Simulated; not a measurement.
# Rb2I6Ir, PBE: a self-consistent calculation at fixed positions

Program: an electronic-structure code (development build), plane waves with its own PAW datasets. The cell is a known structure type with other elements put in, then strained and with its atoms displaced. It was generated, and needn't be a real material.

## Input

Lengths are in Å, energies in eV and positions fractional. Keys for the starting density, mixing and convergence are left out.

```yaml
crystal:
  lattice:
    - [0.024091, 5.74557, 5.696358]
    - [5.463889, 0.011504, 5.708945]
    - [5.533802, 5.82807, -0.058409]
  atoms:
    - { symbol: Rb, position: [0.241882, 0.263855, 0.23107] }
    - { symbol: Rb, position: [0.754363, 0.654946, 0.797746] }
    - { symbol: I, position: [0.265461, 0.188862, 0.723767] }
    - { symbol: I, position: [0.728277, 0.827232, 0.231111] }
    - { symbol: I, position: [0.754837, 0.245828, 0.233486] }
    - { symbol: I, position: [0.266078, 0.710665, 0.789264] }
    - { symbol: I, position: [0.205555, 0.770657, 0.265024] }
    - { symbol: I, position: [0.752291, 0.261458, 0.737298] }
    - { symbol: Ir, position: [0.931169, 0.070367, 0.997234] }
kpoints:
  mp_grid: { grid: [3, 3, 3], shift: [0.5, 0.5, 0.5] }
magnetization:
  spin_polarized: false
scf:
  occupations: { method: fermi_dirac, width: 0.037 }
  lower_state_search: "off"
hamiltonian:
  pseudopotentials: { kind: paw }
  xc: pbe
basis:
  ecutwfc: 420
```

## Result

- Free energy: -63551.6716 eV per cell, -7061.2968 eV per atom (its zero depends on the PAW datasets)
- Energy extrapolated to zero smearing: -63551.6544 eV per cell
- Valence electrons: 137
- k-points at the start of the run: 14
- Spin: not polarised

Electrons near each atom are the smooth valence density's integral over a sphere (radii in Å: Rb 1.40, I 1.40, Ir 1.40). The spheres may overlap, only waves up to 11 Å⁻¹ are summed, and the values aren't ionic charges.

| Atom | Electrons |
|---|---|
| Rb 1 | 7.44 |
| Rb 2 | 7.46 |
| I 3 | 15.08 |
| I 4 | 15.14 |
| I 5 | 15.33 |
| I 6 | 15.04 |
| I 7 | 15.03 |
| I 8 | 15.12 |
| Ir 9 | 16.11 |

Long-wave Fourier components of the smooth valence density, as its integral over the cell times exp(-iG·r), in electrons:

| h k l | d, Å | Re | Im |
|---|---|---|---|
| 0 0 1 | 6.619 | 20.0 | -0.42 |
| 1 1 1 | 6.530 | 30.3 | 1.50 |
| 0 1 0 | 6.509 | 19.0 | -8.63 |
| 1 0 0 | 6.493 | 13.9 | 6.63 |
| 1 0 1 | 5.780 | 27.5 | 4.54 |
| 1 1 0 | 5.731 | 31.6 | 0.19 |
| 0 1 1 | 5.486 | 25.0 | -10.7 |
| 0 1 -1 | 4.095 | -3.95 | 9.48 |
| 2 1 1 | 4.045 | -1.67 | -1.22 |
| 1 1 2 | 4.013 | -2.93 | 8.35 |
| 1 0 -1 | 3.979 | -3.06 | 12.4 |
| 1 2 1 | 3.947 | 2.54 | -7.29 |
| 1 -1 0 | 3.946 | -9.00 | 7.79 |
| 1 0 2 | 3.497 | 16.4 | 4.58 |

This state isn't known to be the ground state.
